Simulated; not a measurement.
# S4Nb4Sb2, a composed functional: a self-consistent calculation at fixed positions

Program: an electronic-structure code (development build), plane waves with its own PAW datasets. The cell is a known structure type with other elements put in, at an estimated volume. It was generated, and needn't be a real material.

## Input

Lengths are in Å, energies in eV and positions fractional. Keys for the starting density, mixing and convergence are left out.

```yaml
crystal:
  lattice:
    - [6.51462289, 0.0, 0.0]
    - [0.0, 3.18496184, 0.0]
    - [-2.49306587, 0.0, 9.02456296]
  atoms:
    - { symbol: S, position: [0.2783, 0.25, 0.9891] }
    - { symbol: S, position: [0.7217, 0.75, 0.0109] }
    - { symbol: Nb, position: [0.6645, 0.25, 0.4802] }
    - { symbol: Nb, position: [0.3355, 0.75, 0.5198] }
    - { symbol: Sb, position: [0.9971, 0.25, 0.3378] }
    - { symbol: Sb, position: [0.0029, 0.75, 0.6622] }
    - { symbol: S, position: [0.526, 0.25, 0.6933] }
    - { symbol: S, position: [0.474, 0.75, 0.3067] }
    - { symbol: Nb, position: [0.8943, 0.25, 0.8857] }
    - { symbol: Nb, position: [0.1057, 0.75, 0.1143] }
kpoints:
  mp_grid: { grid: [3, 6, 2], shift: [0.5, 0.5, 0.5] }
magnetization:
  spin_polarized: false
scf:
  occupations: { method: fermi_dirac }
  lower_state_search: "off"
hamiltonian:
  pseudopotentials: { kind: paw }
  xc: { exchange: r2scan, correlation: pbe }
basis:
  ecutwfc: 500
```

## Result

- Free energy: -34881.7110 eV per cell, -3488.1711 eV per atom (its zero depends on the PAW datasets)
- Energy extrapolated to zero smearing: -34881.6367 eV per cell
- Valence electrons: 106
- k-points at the start of the run: 9
- Spin: not polarised

Electrons near each atom are the smooth valence density's integral over a sphere (radii in Å: S 1.32, Nb 1.40, Sb 1.40). The spheres may overlap, only waves up to 11 Å⁻¹ are summed, and the values aren't ionic charges.

| Atom | Electrons |
|---|---|
| S 1 | 5.53 |
| S 2 | 5.53 |
| Nb 3 | 11.69 |
| Nb 4 | 11.69 |
| Sb 5 | 13.32 |
| Sb 6 | 13.32 |
| S 7 | 5.72 |
| S 8 | 5.72 |
| Nb 9 | 11.63 |
| Nb 10 | 11.63 |

Long-wave Fourier components of the smooth valence density, as its integral over the cell times exp(-iG·r), in electrons:

| h k l | d, Å | Re | Im |
|---|---|---|---|
| 0 0 1 | 9.025 | -13.2 | 0.00 |
| 1 0 0 | 6.279 | 20.4 | 0.00 |
| 1 0 -1 | 5.950 | 18.8 | 0.00 |
| 1 0 1 | 4.611 | 4.43 | 0.00 |
| 0 0 2 | 4.512 | 12.7 | 0.00 |
| 1 0 -2 | 4.238 | 0.75 | 0.00 |
| 1 0 2 | 3.274 | -21.9 | 0.00 |
| 2 0 -1 | 3.246 | 0.99 | 0.00 |
| 2 0 0 | 3.140 | 15.2 | 0.00 |
| 1 0 -3 | 3.047 | 14.3 | 0.00 |
| 0 0 3 | 3.008 | 7.45 | 0.00 |
| 0 1 1 | 3.003 | -2.83 | 0.00 |
| 0 1 -1 | 3.003 | 2.83 | 0.00 |
| 2 0 -2 | 2.975 | -10.2 | 0.00 |

This state isn't known to be the ground state.
